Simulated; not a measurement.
# MnSbPd, PBE: a self-consistent calculation at fixed positions

Program: an electronic-structure code (development build), plane waves with its own PAW datasets. The cell is a crystal's, with a point defect. It was generated, and needn't be a real material.

## Input

Lengths are in Å, energies in eV and positions fractional. Keys for the starting density, mixing and convergence are left out.

```yaml
crystal:
  lattice:
    - [0.099953, 3.242489, 3.128312]
    - [3.299053, 0.060083, 3.168182]
    - [3.208957, 3.192263, 0.15018]
  atoms:
    - { symbol: Mn, position: [0.305822, 0.261942, 0.243255] }
    - { symbol: Sb, position: [0.971085, 0.985465, 0.060035] }
    - { symbol: Pd, position: [0.492063, 0.480127, 0.533602] }
kpoints:
  mp_grid: { grid: [5, 5, 5], shift: [0.5, 0.0, 0.0] }
magnetization:
  spin_polarized: false
scf:
  occupations: { method: fermi_dirac }
  lower_state_search: "off"
hamiltonian:
  pseudopotentials: { kind: paw }
  xc: pbe
basis:
  ecutwfc: 420
```

## Result

- Free energy: -17355.0177 eV per cell, -5785.0059 eV per atom (its zero depends on the PAW datasets)
- Energy extrapolated to zero smearing: -17354.9258 eV per cell
- Valence electrons: 48
- k-points at the start of the run: 63
- Spin: not polarised

Electrons near each atom are the smooth valence density's integral over a sphere (radii in Å: Mn 1.40, Sb 1.40, Pd 1.40). The spheres may overlap, only waves up to 11 Å⁻¹ are summed, and the values aren't ionic charges.

| Atom | Electrons |
|---|---|
| Mn 1 | 14.50 |
| Sb 2 | 13.11 |
| Pd 3 | 17.15 |

Long-wave Fourier components of the smooth valence density, as its integral over the cell times exp(-iG·r), in electrons:

| h k l | d, Å | Re | Im |
|---|---|---|---|
| 1 1 1 | 3.762 | 1.28 | 10.3 |
| 0 1 0 | 3.666 | -3.88 | -12.3 |
| 1 0 0 | 3.604 | -7.19 | -9.57 |
| 0 0 1 | 3.526 | -2.93 | -12.3 |
| 0 1 1 | 3.200 | 10.3 | -3.33 |
| 1 0 1 | 3.186 | 10.8 | -0.45 |
| 1 1 0 | 3.068 | 10.7 | 8.90 |
| 1 2 1 | 2.284 | 23.3 | -3.07 |
| 1 1 2 | 2.259 | 22.5 | -8.11 |
| 1 -1 0 | 2.256 | 23.3 | -2.34 |
| 2 1 1 | 2.250 | 21.5 | -4.98 |
| 0 1 -1 | 2.172 | 21.7 | 4.71 |
| 1 0 -1 | 2.150 | 20.7 | 2.40 |
| 1 2 2 | 1.962 | -4.79 | -8.00 |

This state isn't known to be the ground state.
